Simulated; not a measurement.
# Ir2As6, revPBE: a self-consistent calculation at fixed positions

Program: an electronic-structure code (development build), plane waves with its own PAW datasets. The cell is a known structure type with other elements put in, at an estimated volume. It was generated, and needn't be a real material.

## Input

Lengths are in Å, energies in eV and positions fractional. Keys for the starting density, mixing and convergence are left out.

```yaml
crystal:
  lattice:
    - [0.0, -3.3320084, 4.91048636]
    - [2.7000799, -1.95237768, -4.91048636]
    - [3.82104385, 1.95237768, 4.91048636]
  atoms:
    - { symbol: Ir, position: [0.0, 0.0, 0.0] }
    - { symbol: Ir, position: [0.5, 0.5, 0.5] }
    - { symbol: As, position: [0.417, 0.917, 0.75] }
    - { symbol: As, position: [0.083, 0.25, 0.75] }
    - { symbol: As, position: [0.75, 0.583, 0.75] }
    - { symbol: As, position: [0.583, 0.083, 0.25] }
    - { symbol: As, position: [0.917, 0.75, 0.25] }
    - { symbol: As, position: [0.25, 0.417, 0.25] }
kpoints:
  mp_grid: { grid: [4, 4, 3], shift: [0.0, 0.0, 0.0] }
magnetization:
  spin_polarized: false
scf:
  occupations: { method: fermi_dirac }
  lower_state_search: "off"
hamiltonian:
  pseudopotentials: { kind: paw }
  xc: revpbe
basis:
  ecutwfc: 420
```

## Result

- Free energy: -53049.6778 eV per cell, -6631.2097 eV per atom (its zero depends on the PAW datasets)
- Energy extrapolated to zero smearing: -53049.5788 eV per cell
- Valence electrons: 124
- k-points at the start of the run: 17
- Spin: not polarised

Electrons near each atom are the smooth valence density's integral over a sphere (radii in Å: Ir 1.40, As 1.40). The spheres may overlap, only waves up to 11 Å⁻¹ are summed, and the values aren't ionic charges.

| Atom | Electrons |
|---|---|
| Ir 1 | 16.41 |
| Ir 2 | 16.41 |
| As 3 | 13.96 |
| As 4 | 13.97 |
| As 5 | 13.97 |
| As 6 | 13.96 |
| As 7 | 13.97 |
| As 8 | 13.97 |

Long-wave Fourier components of the smooth valence density, as its integral over the cell times exp(-iG·r), in electrons:

| h k l | d, Å | Re | Im |
|---|---|---|---|
| 1 0 1 | 4.373 | 25.9 | 0.00 |
| 1 -1 0 | 4.373 | 25.9 | 0.00 |
| 0 1 -1 | 4.373 | 25.9 | 0.00 |
| 1 0 -1 | 3.234 | 21.5 | 0.00 |
| 1 -1 2 | 3.234 | 21.5 | 0.00 |
| 0 1 1 | 3.234 | 21.5 | 0.00 |
| 2 -1 1 | 2.967 | -9.96 | 0.00 |
| 1 1 0 | 2.967 | -9.95 | 0.00 |
| 1 -2 1 | 2.967 | -9.96 | 0.00 |
| 0 0 2 | 2.774 | -38.3 | 0.00 |
| 2 -1 2 | 2.616 | -47.0 | 0.00 |
| 2 -1 0 | 2.616 | 47.0 | 0.00 |
| 1 1 1 | 2.616 | 47.0 | 0.00 |
| 1 1 -1 | 2.616 | -47.0 | 0.00 |

This state isn't known to be the ground state.
